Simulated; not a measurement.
# NdF3Rb, r2SCAN +U with spin-orbit coupling: a self-consistent calculation at fixed positions

Program: an electronic-structure code (development build), plane waves with its own PAW datasets. The cell is a known structure type with other elements put in, at an estimated volume. It was generated, and needn't be a real material.

## Input

Lengths are in Å, energies in eV and positions fractional. Keys for the starting density, mixing and convergence are left out.

```yaml
crystal:
  lattice:
    - [5.06409383, 0.0, 0.0]
    - [0.0, 5.06409383, 0.0]
    - [0.0, 0.0, 5.06409383]
  atoms:
    - { symbol: Nd, position: [0.0, 0.0, 0.0] }
    - { symbol: F, position: [0.5, 0.0, 0.0] }
    - { symbol: F, position: [0.0, 0.5, 0.0] }
    - { symbol: F, position: [0.0, 0.0, 0.5] }
    - { symbol: Rb, position: [0.5, 0.5, 0.5] }
kpoints:
  mp_grid: { grid: [4, 4, 4], shift: [0.0, 0.0, 0.0] }
magnetization:
  noncollinear: true
  spin_orbit: true
scf:
  occupations: { method: fermi_dirac }
hamiltonian:
  pseudopotentials: { kind: paw_fr }
  xc: r2scan
  hubbard:
    projectors: all-electron-ortho-atomic
    sites: [{ species: Nd, l: f, u: 4.9, j: 0.35 }]
basis:
  ecutwfc: 500
```

## Result

- Free energy: -13036.5062 eV per cell, -2607.3012 eV per atom (its zero depends on the PAW datasets)
- Energy extrapolated to zero smearing: -13036.4670 eV per cell
- Valence electrons: 44
- k-points at the start of the run: 36 (the crystal's symmetry wasn't imposed)
- Spin: spinor wavefunctions, with every site's spin moment under 0.01 μB

Electrons near each atom are the smooth valence density's integral over a sphere (radii in Å: Nd 1.40, F 0.96, Rb 1.40). The spheres may overlap, only waves up to 11 Å⁻¹ are summed, and the values aren't ionic charges.

| Atom | Electrons |
|---|---|
| Nd 1 | 11.53 |
| F 2 | 6.70 |
| F 3 | 6.70 |
| F 4 | 6.70 |
| Rb 5 | 7.41 |

Eigenvalues of the Hubbard occupation matrices (spin and orbital together):

- Nd 1 4f: 0.00 0.00 0.00 0.00 0.00 0.00 0.01 0.01 0.01 0.01 0.90 0.90 0.99 0.99

Long-wave Fourier components of the smooth valence density, as its integral over the cell times exp(-iG·r), in electrons:

| h k l | d, Å | Re | Im |
|---|---|---|---|
| 0 0 1 | 5.064 | 10.4 | 0.00 |
| 0 1 0 | 5.064 | 10.4 | 0.00 |
| 1 0 0 | 5.064 | 10.4 | 0.00 |
| 0 1 1 | 3.581 | 7.08 | 0.00 |
| 0 1 -1 | 3.581 | 7.08 | 0.00 |
| 1 0 1 | 3.581 | 7.08 | 0.00 |
| 1 0 -1 | 3.581 | 7.08 | 0.00 |
| 1 1 0 | 3.581 | 7.08 | 0.00 |
| 1 -1 0 | 3.581 | 7.08 | 0.00 |
| 1 1 1 | 2.924 | -13.9 | 0.00 |
| 1 1 -1 | 2.924 | -13.9 | 0.00 |
| 1 -1 1 | 2.924 | -13.9 | 0.00 |
| 1 -1 -1 | 2.924 | -13.9 | 0.00 |
| 0 0 2 | 2.532 | 23.7 | 0.00 |

A later search on this cell and these settings reached a lower state, so the state above isn't the ground state. An open f shell has many self-consistent states, and a run often ends in a higher one.
